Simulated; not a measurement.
# Bi4S9Pb2Mg, a composed functional: a self-consistent calculation at fixed positions

Program: an electronic-structure code (development build), plane waves with its own PAW datasets. The cell is a crystal's, with a point defect. It was generated, and needn't be a real material.

## Input

Lengths are in Å, energies in eV and positions fractional. Keys for the starting density, mixing and convergence are left out.

```yaml
crystal:
  lattice:
    - [0.043029, 3.931266, -0.043425]
    - [6.590044, -1.895066, -0.025045]
    - [2.716432, 0.189465, -14.747379]
  atoms:
    - { symbol: Bi, position: [0.678253, 0.510744, 0.874505] }
    - { symbol: Bi, position: [0.345382, 0.51632, 0.143851] }
    - { symbol: Bi, position: [0.264718, 0.681671, 0.563212] }
    - { symbol: S, position: [0.681637, 0.320831, 0.419865] }
    - { symbol: Pb, position: [0.058103, 0.09961, 0.671801] }
    - { symbol: Pb, position: [0.882299, 0.922679, 0.334497] }
    - { symbol: Mg, position: [0.022419, 0.996136, 0.014628] }
    - { symbol: S, position: [0.674966, 0.23342, 0.035719] }
    - { symbol: S, position: [0.368695, 0.699464, 0.969541] }
    - { symbol: S, position: [0.068341, 0.175964, 0.863573] }
    - { symbol: S, position: [0.886514, 0.767146, 0.137269] }
    - { symbol: S, position: [0.98216, 0.000696, 0.487561] }
    - { symbol: Bi, position: [0.732737, 0.362835, 0.602335] }
    - { symbol: S, position: [0.347266, 0.586113, 0.39702] }
    - { symbol: S, position: [0.47922, 0.780003, 0.750767] }
    - { symbol: S, position: [0.63587, 0.209771, 0.258125] }
kpoints:
  mp_grid: { grid: [5, 3, 2], shift: [0.0, 0.0, 0.5] }
magnetization:
  spin_polarized: false
scf:
  occupations: { method: fermi_dirac }
  lower_state_search: "off"
hamiltonian:
  pseudopotentials: { kind: paw }
  xc:
    exchange: { pbe: { weight: 1.0, kappa: 0.715, mu: 0.2013 } }
    correlation: pbe
basis:
  ecutwfc: 420
```

## Result

- Free energy: -83191.0281 eV per cell, -5199.4393 eV per atom (its zero depends on the PAW datasets)
- Energy extrapolated to zero smearing: -83190.9284 eV per cell
- Valence electrons: 152
- k-points at the start of the run: 15
- Spin: not polarised

Electrons near each atom are the smooth valence density's integral over a sphere (radii in Å: Bi 1.40, S 1.32, Pb 1.40, Mg 1.40). The spheres may overlap, only waves up to 11 Å⁻¹ are summed, and the values aren't ionic charges.

| Atom | Electrons |
|---|---|
| Bi 1 | 12.66 |
| Bi 2 | 12.76 |
| Bi 3 | 12.89 |
| S 4 | 4.99 |
| Pb 5 | 12.12 |
| Pb 6 | 12.05 |
| Mg 7 | 9.33 |
| S 8 | 5.24 |
| S 9 | 5.29 |
| S 10 | 5.20 |
| S 11 | 5.54 |
| S 12 | 5.28 |
| Bi 13 | 13.22 |
| S 14 | 5.18 |
| S 15 | 5.19 |
| S 16 | 5.19 |

Long-wave Fourier components of the smooth valence density, as its integral over the cell times exp(-iG·r), in electrons:

| h k l | d, Å | Re | Im |
|---|---|---|---|
| 0 0 1 | 14.725 | -6.05 | 5.65 |
| 0 0 2 | 7.363 | 13.0 | -12.3 |
| 0 1 0 | 6.493 | -7.04 | 1.14 |
| 0 1 1 | 6.401 | 2.41 | -2.24 |
| 0 1 -1 | 5.568 | -11.7 | 4.84 |
| 0 1 2 | 5.399 | -8.87 | 10.4 |
| 0 0 3 | 4.908 | 8.10 | 11.1 |
| 0 1 -2 | 4.471 | -0.59 | -2.10 |
| 0 1 3 | 4.326 | 37.1 | -21.6 |
| 1 0 0 | 3.780 | 7.47 | 6.89 |
| 1 -1 0 | 3.744 | 17.1 | 5.86 |
| 1 0 1 | 3.729 | -4.17 | 1.69 |
| 0 0 4 | 3.681 | -23.0 | -7.76 |
| 1 -1 -1 | 3.657 | 8.83 | 2.67 |

This state isn't known to be the ground state.
